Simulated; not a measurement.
# Mo4Zr2, PBE: a self-consistent calculation at fixed positions

Program: an electronic-structure code (development build), plane waves with its own PAW datasets. The cell is strained, with displaced atoms. It was generated, and needn't be a real material.

## Input

Lengths are in Å, energies in eV and positions fractional. Keys for the starting density, mixing and convergence are left out.

```yaml
crystal:
  lattice:
    - [0.053755, 3.757258, 3.734028]
    - [3.700761, 0.113907, 3.673876]
    - [3.870491, 3.866836, -0.055822]
  atoms:
    - { symbol: Mo, position: [0.651844, 0.581777, 0.677806] }
    - { symbol: Mo, position: [0.121891, 0.618323, 0.61394] }
    - { symbol: Mo, position: [0.713823, 0.559926, 0.108176] }
    - { symbol: Mo, position: [0.584099, 0.122577, 0.647804] }
    - { symbol: Zr, position: [0.063861, 0.943111, 0.028338] }
    - { symbol: Zr, position: [0.307433, 0.279542, 0.235815] }
kpoints:
  mp_grid: { grid: [4, 4, 4], shift: [0.0, 0.5, 0.5] }
magnetization:
  spin_polarized: false
scf:
  occupations: { method: fermi_dirac }
  lower_state_search: "off"
hamiltonian:
  pseudopotentials: { kind: paw }
  xc: pbe
basis:
  ecutwfc: 420
```

## Result

- Free energy: -28189.7144 eV per cell, -4698.2857 eV per atom (its zero depends on the PAW datasets)
- Energy extrapolated to zero smearing: -28189.6218 eV per cell
- Valence electrons: 80
- k-points at the start of the run: 32
- Spin: not polarised

Electrons near each atom are the smooth valence density's integral over a sphere (radii in Å: Mo 1.40, Zr 1.40). The spheres may overlap, only waves up to 11 Å⁻¹ are summed, and the values aren't ionic charges.

| Atom | Electrons |
|---|---|
| Mo 1 | 13.10 |
| Mo 2 | 13.15 |
| Mo 3 | 13.03 |
| Mo 4 | 13.05 |
| Zr 5 | 10.22 |
| Zr 6 | 10.23 |

Long-wave Fourier components of the smooth valence density, as its integral over the cell times exp(-iG·r), in electrons:

| h k l | d, Å | Re | Im |
|---|---|---|---|
| 0 0 1 | 4.456 | -1.54 | 8.25 |
| 1 1 1 | 4.369 | 0.41 | -12.4 |
| 1 0 0 | 4.287 | -5.07 | 5.52 |
| 0 1 0 | 4.196 | -12.4 | 3.38 |
| 0 1 1 | 3.752 | -3.07 | 0.83 |
| 1 0 1 | 3.750 | -1.13 | -1.84 |
| 1 1 0 | 3.731 | -2.49 | 3.33 |
| 1 1 2 | 2.735 | 10.7 | 0.61 |
| 1 0 -1 | 2.688 | 10.4 | 4.91 |
| 2 1 1 | 2.648 | 6.46 | -6.28 |
| 0 1 -1 | 2.641 | 8.34 | 1.84 |
| 1 2 1 | 2.606 | 8.33 | 0.08 |
| 1 -1 0 | 2.577 | 5.02 | -13.6 |
| 0 1 2 | 2.319 | 8.48 | 13.5 |

This state isn't known to be the ground state.
